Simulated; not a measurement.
# O6CoReSr2, a composed functional: a self-consistent calculation at fixed positions

Program: an electronic-structure code (development build), plane waves with its own PAW datasets. The cell is a slab in vacuum. It was generated, and needn't be a real material.

## Input

Lengths are in Å, energies in eV and positions fractional. Keys for the starting density, mixing and convergence are left out.

```yaml
crystal:
  lattice:
    - [5.493124, 0.0, 0.0]
    - [2.828837, -4.94354, 0.0]
    - [0.0, 0.0, 20.78067808]
  atoms:
    - { symbol: O, position: [0.183269, 0.216654, 0.42663794] }
    - { symbol: O, position: [0.053272, 0.542362, 0.53127777] }
    - { symbol: O, position: [0.583531, 0.529939, 0.5167638] }
    - { symbol: O, position: [0.694841, 0.176154, 0.40903381] }
    - { symbol: Co, position: [0.703138, 0.724935, 0.59096619] }
    - { symbol: Re, position: [0.330428, 0.400803, 0.47118802] }
    - { symbol: Sr, position: [0.715339, 0.727501, 0.41282477] }
    - { symbol: Sr, position: [0.035531, 0.044999, 0.5228745] }
    - { symbol: O, position: [0.246082, 0.704562, 0.42286737] }
    - { symbol: O, position: [0.55868, 0.063939, 0.53579386] }
kpoints:
  mp_grid: { grid: [4, 4, 1], shift: [0.5, 0.5, 0.0] }
magnetization:
  spin_polarized: false
scf:
  occupations: { method: gaussian, width: 0.0191 }
  lower_state_search: "off"
hamiltonian:
  pseudopotentials: { kind: paw }
  xc: { exchange: b88, correlation: lyp }
efield:
  axis: 3
  dipole_correction: true
basis:
  ecutwfc: 420
```

## Result

- Free energy: -26557.3049 eV per cell, -2655.7305 eV per atom (its zero depends on the PAW datasets)
- Energy extrapolated to zero smearing: -26557.3020 eV per cell
- Valence electrons: 88
- k-points at the start of the run: 8
- Spin: not polarised

Electrons near each atom are the smooth valence density's integral over a sphere (radii in Å: O 0.95, Co 1.39, Re 1.40, Sr 1.40). The spheres may overlap, only waves up to 11 Å⁻¹ are summed, and the values aren't ionic charges.

| Atom | Electrons |
|---|---|
| O 1 | 5.68 |
| O 2 | 5.73 |
| O 3 | 5.61 |
| O 4 | 5.52 |
| Co 5 | 16.19 |
| Re 6 | 14.40 |
| Sr 7 | 7.99 |
| Sr 8 | 8.02 |
| O 9 | 5.68 |
| O 10 | 5.60 |

Long-wave Fourier components of the smooth valence density, as its integral over the cell times exp(-iG·r), in electrons:

| h k l | d, Å | Re | Im |
|---|---|---|---|
| 0 0 1 | 20.781 | -80.1 | -2.80 |
| 0 0 2 | 10.390 | 58.9 | 4.49 |
| 0 0 3 | 6.927 | -31.5 | -4.39 |
| 0 0 4 | 5.195 | 6.01 | 2.48 |
| 0 1 0 | 4.944 | -9.29 | 8.09 |
| 1 1 0 | 4.836 | -14.6 | 4.81 |
| 0 1 1 | 4.809 | 1.07 | -5.55 |
| 0 1 -1 | 4.809 | 16.9 | -5.83 |
| 1 0 0 | 4.768 | -8.82 | 7.23 |
| 1 1 1 | 4.710 | 17.3 | -12.0 |
| 1 1 -1 | 4.710 | 6.99 | 1.43 |
| 1 0 1 | 4.647 | -0.27 | -4.92 |
| 1 0 -1 | 4.647 | 15.7 | -4.11 |
| 0 1 2 | 4.464 | 5.17 | -1.27 |

This state isn't known to be the ground state.
